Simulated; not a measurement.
# F8Yb2Au2, r2SCAN: a self-consistent calculation at fixed positions

Program: an electronic-structure code (development build), plane waves with its own PAW datasets. The cell is disordered. It was generated, and needn't be a real material.

## Input

Lengths are in Å, energies in eV and positions fractional. Keys for the starting density, mixing and convergence are left out.

```yaml
crystal:
  lattice:
    - [5.418646, 0.587152, -0.291144]
    - [0.754323, 5.242034, 0.725159]
    - [0.977177, 1.043588, 6.514596]
  atoms:
    - { symbol: F, position: [0.248069, 0.738237, 0.635564] }
    - { symbol: F, position: [0.813693, 0.994038, 0.733887] }
    - { symbol: F, position: [0.424945, 0.293258, 0.849514] }
    - { symbol: F, position: [0.543793, 0.415787, 0.289519] }
    - { symbol: F, position: [0.597585, 0.063658, 0.412099] }
    - { symbol: F, position: [0.983897, 0.64467, 0.213688] }
    - { symbol: F, position: [0.325005, 0.945005, 0.39693] }
    - { symbol: F, position: [0.181987, 0.676299, 0.394061] }
    - { symbol: Yb, position: [0.013888, 0.211418, 0.09103] }
    - { symbol: Yb, position: [0.752797, 0.535081, 0.587187] }
    - { symbol: Au, position: [0.599145, 0.915599, 0.116855] }
    - { symbol: Au, position: [0.317079, 0.665174, 0.975947] }
kpoints:
  mp_grid: { grid: [4, 4, 3], shift: [0.5, 0.0, 0.0] }
magnetization:
  spin_polarized: false
scf:
  occupations: { method: fermi_dirac }
  lower_state_search: standard
hamiltonian:
  pseudopotentials: { kind: paw }
  xc: r2scan
basis:
  ecutwfc: 500
```

## Result

- Free energy: -60406.4612 eV per cell, -5033.8718 eV per atom (its zero depends on the PAW datasets)
- Energy extrapolated to zero smearing: -60406.2625 eV per cell
- Valence electrons: 142
- k-points at the start of the run: 24
- Spin: not polarised

Electrons near each atom are the smooth valence density's integral over a sphere (radii in Å: F 0.96, Yb 1.40, Au 1.40). The spheres may overlap, only waves up to 11 Å⁻¹ are summed, and the values aren't ionic charges.

| Atom | Electrons |
|---|---|
| F 1 | 6.67 |
| F 2 | 6.63 |
| F 3 | 6.68 |
| F 4 | 6.66 |
| F 5 | 6.67 |
| F 6 | 6.72 |
| F 7 | 6.67 |
| F 8 | 6.65 |
| Yb 9 | 21.81 |
| Yb 10 | 21.71 |
| Au 11 | 17.77 |
| Au 12 | 17.75 |

Long-wave Fourier components of the smooth valence density, as its integral over the cell times exp(-iG·r), in electrons:

| h k l | d, Å | Re | Im |
|---|---|---|---|
| 0 0 1 | 6.343 | 11.4 | -16.6 |
| 1 0 0 | 5.297 | -7.54 | 4.47 |
| 0 1 0 | 4.968 | -5.19 | 14.0 |
| 0 1 1 | 4.615 | 9.97 | -24.4 |
| 1 0 1 | 4.148 | 0.29 | -19.7 |
| 1 1 0 | 4.092 | 7.15 | -11.6 |
| 1 0 -1 | 3.988 | 9.29 | -14.3 |
| 1 1 1 | 3.960 | -0.59 | 13.9 |
| 0 1 -1 | 3.454 | 16.3 | 0.82 |
| 1 -1 0 | 3.286 | -16.9 | 11.2 |
| 0 0 2 | 3.172 | 15.1 | -24.6 |
| 1 -1 -1 | 3.140 | -3.93 | 34.0 |
| 0 1 2 | 3.115 | -4.64 | 8.31 |
| 1 1 -1 | 3.080 | 5.18 | -8.16 |

This state isn't known to be the ground state.
